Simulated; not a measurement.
# Bi2Se2Te, a composed functional: a self-consistent calculation at fixed positions

Program: an electronic-structure code (development build), plane waves with its own PAW datasets. The cell matches entry 9004849 of the Crystallography Open Database, at 0.982 times its volume per atom.

## Input

Lengths are in Å, energies in eV and positions fractional. Keys for the starting density, mixing and convergence are left out.

```yaml
crystal:
  lattice:
    - [2.0790333, 1.20033233, 9.65443818]
    - [-2.0790333, 1.20033233, 9.65443818]
    - [0.0, -2.40066467, 9.65443818]
  atoms:
    - { symbol: Bi, position: [0.39806, 0.39806, 0.39806] }
    - { symbol: Bi, position: [0.60194, 0.60194, 0.60194] }
    - { symbol: Se, position: [0.2116, 0.2116, 0.2116] }
    - { symbol: Se, position: [0.7884, 0.7884, 0.7884] }
    - { symbol: Te, position: [0.0, 0.0, 0.0] }
kpoints:
  mp_grid: { grid: [5, 5, 5], shift: [0.5, 0.5, 0.5] }
magnetization:
  spin_polarized: false
scf:
  occupations: { method: cold, width: 0.2344 }
  lower_state_search: "off"
hamiltonian:
  pseudopotentials: { kind: paw }
  xc: { exchange: b88, correlation: lyp }
basis:
  ecutwfc: 420
```

## Result

- Free energy: -42808.6283 eV per cell, -8561.7257 eV per atom (its zero depends on the PAW datasets)
- Energy extrapolated to zero smearing: -42808.6283 eV per cell
- Valence electrons: 78
- k-points at the start of the run: 19
- Spin: not polarised

Electrons near each atom are the smooth valence density's integral over a sphere (radii in Å: Bi 1.40, Se 1.40, Te 1.40). The spheres may overlap, only waves up to 11 Å⁻¹ are summed, and the values aren't ionic charges.

| Atom | Electrons |
|---|---|
| Bi 1 | 12.77 |
| Bi 2 | 12.77 |
| Se 3 | 14.88 |
| Se 4 | 14.88 |
| Te 5 | 14.31 |

Long-wave Fourier components of the smooth valence density, as its integral over the cell times exp(-iG·r), in electrons:

| h k l | d, Å | Re | Im |
|---|---|---|---|
| 1 1 1 | 9.654 | 4.21 | 0.00 |
| 2 2 2 | 4.827 | -7.80 | 0.00 |
| 0 1 0 | 3.574 | 1.71 | 0.00 |
| 0 0 1 | 3.574 | 1.71 | 0.00 |
| 1 0 0 | 3.574 | 1.71 | 0.00 |
| 0 1 1 | 3.495 | -5.31 | 0.00 |
| 1 1 0 | 3.495 | -5.31 | 0.00 |
| 1 0 1 | 3.495 | -5.31 | 0.00 |
| 1 2 1 | 3.224 | 8.88 | 0.00 |
| 1 1 2 | 3.224 | 8.88 | 0.00 |
| 2 1 1 | 3.224 | 8.88 | 0.00 |
| 3 3 3 | 3.218 | 14.2 | 0.00 |
| 1 2 2 | 3.058 | 46.2 | 0.00 |
| 2 2 1 | 3.058 | 46.2 | 0.00 |

This state isn't known to be the ground state.
